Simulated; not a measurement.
# As4Ti4, a composed functional: a self-consistent calculation at fixed positions

Program: an electronic-structure code (development build), plane waves with its own PAW datasets. The cell is strained, with displaced atoms. It was generated, and needn't be a real material.

## Input

Lengths are in Å, energies in eV and positions fractional. Keys for the starting density, mixing and convergence are left out.

```yaml
crystal:
  lattice:
    - [1.922842, 3.169829, -0.008666]
    - [-1.848063, 3.126655, -0.009157]
    - [0.001656, -0.034675, 12.553458]
  atoms:
    - { symbol: As, position: [0.026538, 0.983717, 0.003872] }
    - { symbol: As, position: [0.980491, 0.998875, 0.501402] }
    - { symbol: As, position: [0.332995, 0.348068, 0.749657] }
    - { symbol: As, position: [0.664931, 0.668664, 0.248881] }
    - { symbol: Ti, position: [0.316672, 0.337405, 0.11993] }
    - { symbol: Ti, position: [0.693053, 0.65317, 0.61964] }
    - { symbol: Ti, position: [0.320533, 0.336924, 0.38042] }
    - { symbol: Ti, position: [0.658738, 0.664791, 0.876186] }
kpoints:
  mp_grid: { grid: [6, 6, 2], shift: [0.5, 0.0, 0.0] }
magnetization:
  spin_polarized: false
scf:
  occupations: { method: gaussian, width: 0.0287 }
  lower_state_search: "off"
hamiltonian:
  pseudopotentials: { kind: paw }
  xc: { exchange: { slater: 0.58, rpw86: 0.42 }, correlation: lda }
basis:
  ecutwfc: 420
```

## Result

- Free energy: -29314.3538 eV per cell, -3664.2942 eV per atom (its zero depends on the PAW datasets)
- Energy extrapolated to zero smearing: -29314.3521 eV per cell
- Valence electrons: 108
- k-points at the start of the run: 36
- Spin: not polarised

Electrons near each atom are the smooth valence density's integral over a sphere (radii in Å: As 1.40, Ti 1.40). The spheres may overlap, only waves up to 11 Å⁻¹ are summed, and the values aren't ionic charges.

| Atom | Electrons |
|---|---|
| As 1 | 14.38 |
| As 2 | 14.41 |
| As 3 | 14.28 |
| As 4 | 14.25 |
| Ti 5 | 10.91 |
| Ti 6 | 10.90 |
| Ti 7 | 10.85 |
| Ti 8 | 10.83 |

Long-wave Fourier components of the smooth valence density, as its integral over the cell times exp(-iG·r), in electrons:

| h k l | d, Å | Re | Im |
|---|---|---|---|
| 0 0 1 | 12.553 | -0.16 | -0.02 |
| 0 0 2 | 6.277 | 2.18 | -1.13 |
| 0 0 3 | 4.184 | -0.79 | -1.01 |
| 1 0 0 | 3.268 | -3.03 | -0.86 |
| 0 1 0 | 3.202 | -6.47 | 1.54 |
| 1 0 -1 | 3.165 | -0.20 | -3.25 |
| 1 0 1 | 3.161 | -1.75 | -4.09 |
| 1 1 0 | 3.148 | -4.94 | 0.69 |
| 0 0 4 | 3.138 | 11.8 | -1.75 |
| 0 1 -1 | 3.105 | 0.30 | 2.54 |
| 0 1 1 | 3.100 | 0.35 | -0.18 |
| 1 1 -1 | 3.057 | 1.66 | -3.56 |
| 1 1 1 | 3.049 | -0.31 | -1.27 |
| 1 0 -2 | 2.902 | 28.3 | 1.43 |

This state isn't known to be the ground state.
